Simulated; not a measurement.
# Ge2O6Li4, PBEsol: a self-consistent calculation at fixed positions

Program: an electronic-structure code (development build), plane waves with its own PAW datasets. The cell matches entry 8103600 of the Crystallography Open Database, at 0.972 times its volume per atom.

## Input

Lengths are in Å, energies in eV and positions fractional. Keys for the starting density, mixing and convergence are left out.

```yaml
crystal:
  lattice:
    - [0.0, 5.429956, 0.0]
    - [4.77214, -2.714978, 0.0]
    - [0.0, 0.0, -4.797898]
  atoms:
    - { symbol: Ge, position: [0.1782, 0.0, 0.5] }
    - { symbol: Ge, position: [0.8218, 0.0, 0.0] }
    - { symbol: O, position: [0.1315, 0.0, 0.1297] }
    - { symbol: O, position: [0.8685, 0.0, 0.6297] }
    - { symbol: Li, position: [0.5198, 0.3516, 0.9847] }
    - { symbol: Li, position: [0.4802, 0.6484, 0.4847] }
    - { symbol: Li, position: [0.1682, 0.6484, 0.9847] }
    - { symbol: Li, position: [0.8318, 0.3516, 0.4847] }
    - { symbol: O, position: [0.4695, 0.3044, 0.5914] }
    - { symbol: O, position: [0.5305, 0.6956, 0.0914] }
    - { symbol: O, position: [0.1651, 0.6956, 0.5914] }
    - { symbol: O, position: [0.8349, 0.3044, 0.0914] }
kpoints:
  mp_grid: { grid: [4, 4, 4], shift: [0.0, 0.0, 0.5] }
magnetization:
  spin_polarized: false
scf:
  occupations: { method: gaussian, width: 0.1879 }
  lower_state_search: "off"
hamiltonian:
  pseudopotentials: { kind: paw }
  xc: pbesol
basis:
  ecutwfc: 420
```

## Result

- Free energy: -12692.7613 eV per cell, -1057.7301 eV per atom (its zero depends on the PAW datasets)
- Energy extrapolated to zero smearing: -12692.7613 eV per cell
- Valence electrons: 76
- k-points at the start of the run: 14
- Spin: not polarised

Electrons near each atom are the smooth valence density's integral over a sphere (radii in Å: Ge 1.40, O 0.95, Li 1.40). The spheres may overlap, only waves up to 11 Å⁻¹ are summed, and the values aren't ionic charges.

| Atom | Electrons |
|---|---|
| Ge 1 | 15.29 |
| Ge 2 | 15.29 |
| O 3 | 5.80 |
| O 4 | 5.80 |
| Li 5 | 3.71 |
| Li 6 | 3.71 |
| Li 7 | 3.71 |
| Li 8 | 3.71 |
| O 9 | 5.80 |
| O 10 | 5.80 |
| O 11 | 5.80 |
| O 12 | 5.80 |

Long-wave Fourier components of the smooth valence density, as its integral over the cell times exp(-iG·r), in electrons:

| h k l | d, Å | Re | Im |
|---|---|---|---|
| 0 1 0 | 4.772 | 20.9 | 0.00 |
| 1 0 0 | 4.720 | 9.79 | 0.00 |
| 1 -1 0 | 4.720 | 9.79 | 0.00 |
| 1 0 1 | 3.365 | 0.75 | 18.9 |
| 1 0 -1 | 3.365 | -0.75 | 18.9 |
| 1 -1 1 | 3.365 | 0.75 | 18.9 |
| 1 -1 -1 | 3.365 | -0.75 | 18.9 |
| 1 1 0 | 2.745 | 24.4 | 0.00 |
| 1 -2 0 | 2.745 | 24.4 | 0.00 |
| 2 -1 0 | 2.715 | -25.9 | 0.00 |
| 0 0 2 | 2.399 | 29.0 | -20.1 |
| 0 2 0 | 2.386 | 10.3 | 0.00 |
| 1 1 1 | 2.383 | -11.7 | 5.48 |
| 1 1 -1 | 2.383 | 11.7 | 5.48 |

This state isn't known to be the ground state.
